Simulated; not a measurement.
# ScInAg2, r2SCAN: a self-consistent calculation at fixed positions

Program: an electronic-structure code (development build), plane waves with its own PAW datasets. The cell is a known structure type with other elements put in, at an estimated volume, with no exact symmetry. It was generated, and needn't be a real material.

## Input

Lengths are in Å, energies in eV and positions fractional. Keys for the starting density, mixing and convergence are left out.

```yaml
crystal:
  lattice:
    - [-0.04800647, 3.26995123, 3.20789937]
    - [3.3880057, -0.08872575, 3.24861964]
    - [3.33800786, 3.26067267, -0.03872791]
  atoms:
    - { symbol: Sc, position: [0.502431, 0.497278, 0.498747] }
    - { symbol: In, position: [0.010298, 0.985988, 0.996279] }
    - { symbol: Ag, position: [0.256089, 0.25308, 0.244495] }
    - { symbol: Ag, position: [0.743538, 0.764734, 0.744659] }
kpoints:
  mp_grid: { grid: [5, 5, 5], shift: [0.0, 0.5, 0.5] }
magnetization:
  spin_polarized: false
scf:
  occupations: { method: fermi_dirac, width: 0.0926 }
  lower_state_search: "off"
hamiltonian:
  pseudopotentials: { kind: paw }
  xc: r2scan
basis:
  ecutwfc: 500
```

## Result

- Free energy: -22961.5692 eV per cell, -5740.3923 eV per atom (its zero depends on the PAW datasets)
- Energy extrapolated to zero smearing: -22961.5494 eV per cell
- Valence electrons: 62
- k-points at the start of the run: 63
- Spin: not polarised

Electrons near each atom are the smooth valence density's integral over a sphere (radii in Å: Sc 1.40, In 1.40, Ag 1.40). The spheres may overlap, only waves up to 11 Å⁻¹ are summed, and the values aren't ionic charges.

| Atom | Electrons |
|---|---|
| Sc 1 | 9.53 |
| In 2 | 11.62 |
| Ag 3 | 18.25 |
| Ag 4 | 18.26 |

Long-wave Fourier components of the smooth valence density, as the integral over the cell of the density times exp(-iG·r), in electrons:

| h k l | d, Å | Re | Im |
|---|---|---|---|
| 0 1 0 | 3.894 | 2.65 | 0.62 |
| 1 0 0 | 3.829 | 0.42 | -0.48 |
| 0 0 1 | 3.819 | 1.60 | 0.15 |
| 1 1 1 | 3.758 | 1.64 | 0.35 |
| 0 1 1 | 3.386 | -12.1 | 1.71 |
| 1 0 1 | 3.308 | -12.0 | -1.34 |
| 1 1 0 | 3.247 | -11.9 | 1.67 |
| 1 -1 0 | 2.401 | 31.6 | 0.11 |
| 0 1 -1 | 2.346 | 30.9 | -1.40 |
| 1 2 1 | 2.344 | 30.8 | -0.64 |
| 1 0 -1 | 2.343 | 30.9 | -1.29 |
| 1 1 2 | 2.332 | 30.8 | 0.76 |
| 2 1 1 | 2.290 | 30.1 | -0.51 |
| 0 2 1 | 2.051 | -0.69 | 0.90 |

This state isn't known to be the ground state.
